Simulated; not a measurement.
# MnS2Na, r2SCAN with spin-orbit coupling: a self-consistent calculation at fixed positions

Program: an electronic-structure code (development build), plane waves with its own PAW datasets. The cell is a known structure type with other elements put in, at an estimated volume. It was generated, and needn't be a real material.

## Input

Lengths are in Å, energies in eV and positions fractional. Keys for the starting density, mixing and convergence are left out.

```yaml
crystal:
  lattice:
    - [1.694968, 2.93577, 0.0]
    - [-1.694968, 2.93577, 0.0]
    - [0.0, -1.957177, 7.098676]
  atoms:
    - { symbol: Mn, position: [0.0, 0.0, 0.0], spin: 4.5, spin_axis: [0.0, -0.26579, 0.96403] }
    - { symbol: S, position: [0.61, 0.61, 0.83] }
    - { symbol: Na, position: [0.83, 0.83, 0.49] }
    - { symbol: S, position: [0.4, 0.4, 0.2] }
kpoints:
  mp_grid: { grid: [6, 6, 3], shift: [0.0, 0.0, 0.0] }
magnetization:
  noncollinear: true
  spin_orbit: true
scf:
  occupations: { method: fermi_dirac, width: 0.0203 }
hamiltonian:
  pseudopotentials: { kind: paw_fr }
  xc: r2scan
basis:
  ecutwfc: 500
```

## Result

- Free energy: -7206.3237 eV per cell, -1801.5809 eV per atom (its zero depends on the PAW datasets)
- Energy extrapolated to zero smearing: -7206.3231 eV per cell
- Valence electrons: 36
- k-points at the start of the run: 57
- Spin: spinor wavefunctions
- Total spin moment of the cell: about (0.0, -1.1, 3.9) μB

Electrons near each atom are the smooth valence density's integral over a sphere (radii in Å: Mn 1.40, S 1.32, Na 1.40). The spheres may overlap, only waves up to 11 Å⁻¹ are summed, and the values aren't ionic charges. The spin moments are the program's own, under a smooth weight round each atom that overlaps its neighbours', so an atom can show some of a neighbour's spin and they needn't add up to the total.

| Atom | Electrons | Spin moment (x, y, z), μB |
|---|---|---|
| Mn 1 | 14.64 | 0.00, -0.93, 3.37 |
| S 2 | 5.56 | 0.00, -0.04, 0.13 |
| Na 3 | 8.26 | 0.00, -0.01, 0.02 |
| S 4 | 5.47 | 0.00, -0.02, 0.07 |

Long-wave Fourier components of the smooth valence density, as its integral over the cell times exp(-iG·r), in electrons:

| h k l | d, Å | Re | Im |
|---|---|---|---|
| 0 0 1 | 7.099 | 9.70 | -0.94 |
| 0 0 2 | 3.549 | 13.6 | 1.78 |
| 0 1 0 | 2.908 | 9.27 | 5.92 |
| 1 0 0 | 2.908 | 9.27 | 5.92 |
| 1 1 -1 | 2.908 | 9.27 | -5.92 |
| 0 1 -1 | 2.830 | 7.69 | -5.43 |
| 1 0 -1 | 2.830 | 7.69 | -5.43 |
| 1 1 0 | 2.830 | 7.69 | 5.43 |
| 0 1 1 | 2.571 | 3.33 | -5.21 |
| 1 0 1 | 2.571 | 3.33 | -5.21 |
| 1 1 -2 | 2.571 | 3.33 | 5.21 |
| 1 1 1 | 2.417 | 15.6 | -5.40 |
| 0 1 -2 | 2.417 | 15.6 | 5.40 |
| 1 0 -2 | 2.417 | 15.6 | 5.40 |

This state isn't known to be the ground state.
